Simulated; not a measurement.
# La2Bi8Ni2, r2SCAN: a self-consistent calculation at fixed positions

Program: an electronic-structure code (development build), plane waves with its own PAW datasets. The cell is a known structure type with other elements put in, at an estimated volume. It was generated, and needn't be a real material.

## Input

Lengths are in Å, energies in eV and positions fractional. Keys for the starting density, mixing and convergence are left out.

```yaml
crystal:
  lattice:
    - [9.241106, 0.0, 0.0]
    - [0.0, 4.89835, 0.0]
    - [0.0, 0.0, 8.427514]
  atoms:
    - { symbol: La, position: [0.25, 0.0, 0.388] }
    - { symbol: La, position: [0.75, 0.0, 0.612] }
    - { symbol: Bi, position: [0.0, 0.0, 0.0] }
    - { symbol: Bi, position: [0.5, 0.0, 0.0] }
    - { symbol: Bi, position: [0.25, 0.5, 0.022] }
    - { symbol: Bi, position: [0.75, 0.5, 0.978] }
    - { symbol: Ni, position: [0.25, 0.0, 0.813] }
    - { symbol: Ni, position: [0.75, 0.0, 0.187] }
    - { symbol: Bi, position: [0.061, 0.5, 0.708] }
    - { symbol: Bi, position: [0.439, 0.5, 0.708] }
    - { symbol: Bi, position: [0.561, 0.5, 0.292] }
    - { symbol: Bi, position: [0.939, 0.5, 0.292] }
kpoints:
  mp_grid: { grid: [2, 4, 2], shift: [0.5, 0.0, 0.0] }
magnetization:
  spin_polarized: false
scf:
  occupations: { method: cold, width: 0.0399 }
  lower_state_search: "off"
hamiltonian:
  pseudopotentials: { kind: paw }
  xc: r2scan
basis:
  ecutwfc: 500
```

## Result

- Free energy: -123507.6433 eV per cell, -10292.3036 eV per atom (its zero depends on the PAW datasets)
- Energy extrapolated to zero smearing: -123507.6441 eV per cell
- Valence electrons: 178
- k-points at the start of the run: 6
- Spin: not polarised

Electrons near each atom are the smooth valence density's integral over a sphere (radii in Å: La 1.40, Bi 1.40, Ni 1.38). The spheres may overlap, only waves up to 11 Å⁻¹ are summed, and the values aren't ionic charges.

| Atom | Electrons |
|---|---|
| La 1 | 8.02 |
| La 2 | 8.02 |
| Bi 3 | 12.81 |
| Bi 4 | 12.81 |
| Bi 5 | 12.83 |
| Bi 6 | 12.83 |
| Ni 7 | 17.30 |
| Ni 8 | 17.30 |
| Bi 9 | 12.79 |
| Bi 10 | 12.79 |
| Bi 11 | 12.79 |
| Bi 12 | 12.79 |

Long-wave Fourier components of the smooth valence density, as its integral over the cell times exp(-iG·r), in electrons:

| h k l | d, Å | Re | Im |
|---|---|---|---|
| 0 0 1 | 8.428 | 39.1 | 0.00 |
| 1 0 1 | 6.227 | 35.2 | 0.00 |
| 1 0 -1 | 6.227 | -35.2 | 0.00 |
| 0 1 0 | 4.898 | 0.22 | 0.00 |
| 2 0 0 | 4.621 | -12.9 | 0.00 |
| 0 1 1 | 4.235 | 14.0 | 0.00 |
| 0 1 -1 | 4.235 | 14.0 | 0.00 |
| 0 0 2 | 4.214 | -14.9 | 0.00 |
| 2 0 1 | 4.052 | -10.5 | 0.00 |
| 2 0 -1 | 4.052 | -10.5 | 0.00 |
| 1 1 1 | 3.850 | 9.22 | 0.00 |
| 1 1 -1 | 3.850 | -9.22 | 0.00 |
| 1 -1 1 | 3.850 | 9.22 | 0.00 |
| 1 -1 -1 | 3.850 | -9.22 | 0.00 |

This state isn't known to be the ground state.
